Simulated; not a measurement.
# CH4, HSE06: a self-consistent calculation at fixed positions

Program: an electronic-structure code (development build), plane waves with its own PAW datasets. The system is an isolated atom, molecule or cluster in a periodic box.

## Input

Lengths are in Å, energies in eV and positions fractional. Keys for the starting density, mixing and convergence are left out.

```yaml
crystal:
  lattice:
    - [13.122364, 0.0, 0.0]
    - [0.0, 13.120084, 0.0]
    - [0.0, 0.0, 12.949368]
  atoms:
    - { symbol: C, position: [0.492222954, 0.500256114, 0.500480391] }
    - { symbol: H, position: [0.435500478, 0.526027762, 0.558681492] }
    - { symbol: H, position: [0.564499522, 0.498427086, 0.537484005] }
    - { symbol: H, position: [0.495043757, 0.564423839, 0.441318508] }
    - { symbol: H, position: [0.469996678, 0.435576161, 0.468549527] }
kpoints:
  mp_grid: { grid: [1, 1, 1], shift: [0, 0, 0] }
magnetization:
  spin_polarized: false
scf:
  occupations: { method: fermi_dirac, width: 0.0339 }
hamiltonian:
  pseudopotentials: { kind: paw }
  xc: hse06
basis:
  ecutwfc: 420
```

## Result

- Free energy: -315.6228 eV per cell, -63.1246 eV per atom (its zero depends on the PAW datasets)
- Valence electrons: 8
- k-points at the start of the run: 1
- Spin: not polarised

Electrons near each atom are the smooth valence density's integral over a sphere (radii in Å: C 1.06, H 0.66). The spheres may overlap, only waves up to 11 Å⁻¹ are summed, and the values aren't ionic charges.

| Atom | Electrons |
|---|---|
| C 1 | 4.68 |
| H 2 | 0.85 |
| H 3 | 0.91 |
| H 4 | 0.82 |
| H 5 | 1.01 |

Long-wave Fourier components of the smooth valence density, as its integral over the cell times exp(-iG·r), in electrons:

| h k l | d, Å | Re | Im |
|---|---|---|---|
| 1 0 0 | 13.122 | -7.63 | -0.40 |
| 0 1 0 | 13.120 | -7.64 | 0.15 |
| 0 0 1 | 12.949 | -7.62 | 0.05 |
| 1 1 0 | 9.278 | 7.29 | 0.23 |
| 1 -1 0 | 9.278 | 7.27 | 0.52 |
| 1 0 1 | 9.217 | 7.28 | 0.36 |
| 1 0 -1 | 9.217 | 7.26 | 0.38 |
| 0 1 1 | 9.216 | 7.29 | -0.20 |
| 0 1 -1 | 9.216 | 7.27 | -0.05 |
| 1 1 1 | 7.542 | -6.97 | -0.16 |
| 1 1 -1 | 7.542 | -6.92 | -0.29 |
| 1 -1 1 | 7.542 | -6.93 | -0.45 |
| 1 -1 -1 | 7.542 | -6.95 | -0.48 |
| 2 0 0 | 6.561 | 6.61 | 0.73 |

This state isn't known to be the ground state.
